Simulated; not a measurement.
# Tb3Ga, a composed functional: a self-consistent calculation at fixed positions

Program: an electronic-structure code (development build), plane waves with its own PAW datasets. The cell is a known structure type with other elements put in, at an estimated volume. It was generated, and needn't be a real material.

## Input

Lengths are in Å, energies in eV and positions fractional. Keys for the starting density, mixing and convergence are left out.

```yaml
crystal:
  lattice:
    - [0.0, 3.788462, 3.788462]
    - [3.788462, 0.0, 3.788462]
    - [3.788462, 3.788462, 0.0]
  atoms:
    - { symbol: Tb, position: [0.25, 0.25, 0.25] }
    - { symbol: Tb, position: [0.75, 0.75, 0.75] }
    - { symbol: Ga, position: [0.0, 0.0, 0.0] }
    - { symbol: Tb, position: [0.5, 0.5, 0.5] }
kpoints:
  mp_grid: { grid: [4, 4, 4], shift: [0.0, 0.0, 0.0] }
magnetization:
  spin_polarized: false
scf:
  occupations: { method: fermi_dirac }
  lower_state_search: "off"
hamiltonian:
  pseudopotentials: { kind: paw }
  xc: { exchange: b88, correlation: none }
basis:
  ecutwfc: 420
```

## Result

- Free energy: -33352.7676 eV per cell, -8338.1919 eV per atom (its zero depends on the PAW datasets)
- Energy extrapolated to zero smearing: -33351.9030 eV per cell
- Valence electrons: 70
- k-points at the start of the run: 8
- Spin: not polarised

Electrons near each atom are the smooth valence density's integral over a sphere (radii in Å: Tb 1.40, Ga 1.40). The spheres may overlap, only waves up to 11 Å⁻¹ are summed, and the values aren't ionic charges.

| Atom | Electrons |
|---|---|
| Tb 1 | 16.93 |
| Tb 2 | 16.93 |
| Ga 3 | 11.91 |
| Tb 4 | 17.02 |

Long-wave Fourier components of the smooth valence density, as its integral over the cell times exp(-iG·r), in electrons:

| h k l | d, Å | Re | Im |
|---|---|---|---|
| 0 0 1 | 4.375 | -3.76 | 0.00 |
| 0 1 0 | 4.375 | -3.76 | 0.00 |
| 1 0 0 | 4.375 | -3.76 | 0.00 |
| 1 1 1 | 4.375 | -3.76 | 0.00 |
| 0 1 1 | 3.788 | -3.30 | 0.00 |
| 1 0 1 | 3.788 | -3.30 | 0.00 |
| 1 1 0 | 3.788 | -3.30 | 0.00 |
| 0 1 -1 | 2.679 | 40.3 | 0.00 |
| 1 0 -1 | 2.679 | 40.3 | 0.00 |
| 1 1 2 | 2.679 | 40.3 | 0.00 |
| 1 2 1 | 2.679 | 40.3 | 0.00 |
| 1 -1 0 | 2.679 | 40.3 | 0.00 |
| 2 1 1 | 2.679 | 40.3 | 0.00 |
| 0 1 2 | 2.284 | -1.53 | 0.00 |

A later search on this cell and these settings reached a state 33 meV per atom lower, so the state above isn't the ground state.
